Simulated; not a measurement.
# NiMn3N, PBE +U: a self-consistent calculation at fixed positions

Program: an electronic-structure code (development build), plane waves with its own PAW datasets. The cell is strained, with displaced atoms. It was generated, and needn't be a real material.

## Input

Lengths are in Å, energies in eV and positions fractional. Keys for the starting density, mixing and convergence are left out.

```yaml
crystal:
  lattice:
    - [3.993955, 0.01724, 0.011895]
    - [0.01724, 3.997483, 0.033461]
    - [0.011895, 0.033461, 4.024213]
  atoms:
    - { symbol: Ni, position: [0.941254, 0.948268, 0.030155], spin: 2.0 }
    - { symbol: Mn, position: [0.968175, 0.518386, 0.503591], spin: 4.5 }
    - { symbol: Mn, position: [0.46534, 0.993792, 0.487301], spin: 4.5 }
    - { symbol: Mn, position: [0.443806, 0.461969, 0.955331], spin: -4.5 }
    - { symbol: "N", position: [0.454636, 0.504748, 0.472431], spin: 0.0 }
kpoints:
  mp_grid: { grid: [5, 5, 5], shift: [0.5, 0.0, 0.0] }
magnetization:
  spin_polarized: true
scf:
  occupations: { method: fermi_dirac }
hamiltonian:
  pseudopotentials: { kind: paw }
  xc: pbe
  hubbard:
    projectors: all-electron-atomic
    sites:
      - { species: Mn, l: d, u: 7.29, j: 0.55 }
      - { species: Ni, l: d, u: 5.68, j: 0.41 }
basis:
  ecutwfc: 420
```

## Result

- Free energy: -17909.9065 eV per cell, -3581.9813 eV per atom (its zero depends on the PAW datasets)
- Energy extrapolated to zero smearing: -17909.8867 eV per cell
- Valence electrons: 68
- k-points at the start of the run: 63
- Spin: collinear
- Total spin moment of the cell: about 4.3 μB

Electrons near each atom are the smooth valence density's integral over a sphere (radii in Å: Ni 1.38, Mn 1.40, N 1.02). The spheres may overlap, only waves up to 11 Å⁻¹ are summed, and the values aren't ionic charges. The spin moments are the program's own, from other spheres that don't overlap.

| Atom | Electrons | Spin moment, μB |
|---|---|---|
| Ni 1 | 17.60 | 0.09 |
| Mn 2 | 14.57 | 3.62 |
| Mn 3 | 14.53 | 3.65 |
| Mn 4 | 14.50 | -3.60 |
| N 5 | 5.16 | -0.08 |

Long-wave Fourier components of the smooth valence density, as the integral over the cell of the density times exp(-iG·r), in electrons:

| h k l | d, Å | Re | Im |
|---|---|---|---|
| 0 0 1 | 4.024 | -1.17 | -0.97 |
| 0 1 0 | 3.997 | -0.96 | 4.06 |
| 1 0 0 | 3.994 | -0.65 | 0.09 |
| 0 1 1 | 2.860 | 7.86 | -5.28 |
| 1 0 1 | 2.843 | 7.80 | -0.90 |
| 1 1 0 | 2.837 | 2.15 | 11.6 |
| 1 0 -1 | 2.826 | 4.78 | 5.90 |
| 1 -1 0 | 2.813 | 7.06 | -2.11 |
| 0 1 -1 | 2.812 | 4.82 | 5.79 |
| 1 1 1 | 2.336 | 30.3 | 14.6 |
| 1 -1 -1 | 2.314 | 33.9 | 4.62 |
| 1 1 -1 | 2.302 | 29.8 | 13.9 |
| 1 -1 1 | 2.297 | 33.5 | 4.98 |
| 0 0 2 | 2.012 | 33.3 | 1.68 |

This state isn't known to be the ground state.
